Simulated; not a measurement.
# Cd4N8, r2SCAN: a self-consistent calculation at fixed positions

Program: an electronic-structure code (development build), plane waves with its own PAW datasets. The cell is a known structure type with other elements put in, then strained and with its atoms displaced. It was generated, and needn't be a real material.

## Input

Lengths are in Å, energies in eV and positions fractional. Keys for the starting density, mixing and convergence are left out.

```yaml
crystal:
  lattice:
    - [6.082837, -0.120419, -0.036546]
    - [-0.119033, 5.906786, -0.147778]
    - [-0.028852, -0.118025, 4.836328]
  atoms:
    - { symbol: Cd, position: [0.003403, 0.990088, 0.016837] }
    - { symbol: Cd, position: [0.486524, 0.998967, 0.502121] }
    - { symbol: Cd, position: [0.501007, 0.488048, 0.979827] }
    - { symbol: Cd, position: [0.001404, 0.507439, 0.495943] }
    - { symbol: "N", position: [0.071145, 0.058586, 0.393411] }
    - { symbol: "N", position: [0.434067, 0.932655, 0.901225] }
    - { symbol: "N", position: [0.590102, 0.429005, 0.595895] }
    - { symbol: "N", position: [0.916334, 0.568033, 0.104469] }
    - { symbol: "N", position: [0.943943, 0.950042, 0.580966] }
    - { symbol: "N", position: [0.577131, 0.066034, 0.093723] }
    - { symbol: "N", position: [0.426982, 0.550889, 0.406595] }
    - { symbol: "N", position: [0.066725, 0.449521, 0.938223] }
kpoints:
  mp_grid: { grid: [3, 3, 4], shift: [0.0, 0.5, 0.0] }
magnetization:
  spin_polarized: false
scf:
  occupations: { method: fermi_dirac }
  lower_state_search: "off"
hamiltonian:
  pseudopotentials: { kind: paw }
  xc: r2scan
basis:
  ecutwfc: 500
```

## Result

- Free energy: -36138.6262 eV per cell, -3011.5522 eV per atom (its zero depends on the PAW datasets)
- Energy extrapolated to zero smearing: -36138.5099 eV per cell
- Valence electrons: 120
- k-points at the start of the run: 19
- Spin: not polarised

Electrons near each atom are the smooth valence density's integral over a sphere (radii in Å: Cd 1.40, N 1.02). The spheres may overlap, only waves up to 11 Å⁻¹ are summed, and the values aren't ionic charges.

| Atom | Electrons |
|---|---|
| Cd 1 | 19.02 |
| Cd 2 | 18.87 |
| Cd 3 | 18.93 |
| Cd 4 | 18.81 |
| N 5 | 5.13 |
| N 6 | 4.88 |
| N 7 | 4.78 |
| N 8 | 4.96 |
| N 9 | 4.98 |
| N 10 | 4.84 |
| N 11 | 4.69 |
| N 12 | 4.87 |

Long-wave Fourier components of the smooth valence density, as its integral over the cell times exp(-iG·r), in electrons:

| h k l | d, Å | Re | Im |
|---|---|---|---|
| 1 0 0 | 6.079 | 0.29 | -1.16 |
| 0 1 0 | 5.898 | -0.05 | 0.45 |
| 0 0 1 | 4.832 | -0.09 | -1.25 |
| 1 -1 0 | 4.321 | -0.35 | -5.54 |
| 1 1 0 | 4.150 | 0.80 | 0.98 |
| 0 1 -1 | 3.832 | -0.46 | 2.05 |
| 1 0 -1 | 3.807 | 0.05 | 6.67 |
| 1 0 1 | 3.758 | -0.28 | -3.95 |
| 0 1 1 | 3.650 | -0.32 | -2.90 |
| 1 -1 1 | 3.265 | 37.5 | -0.24 |
| 1 1 -1 | 3.219 | 35.8 | 1.22 |
| 1 -1 -1 | 3.179 | 36.3 | 0.21 |
| 1 1 1 | 3.082 | 36.2 | 3.22 |
| 2 0 0 | 3.039 | 69.8 | 0.60 |

This state isn't known to be the ground state.
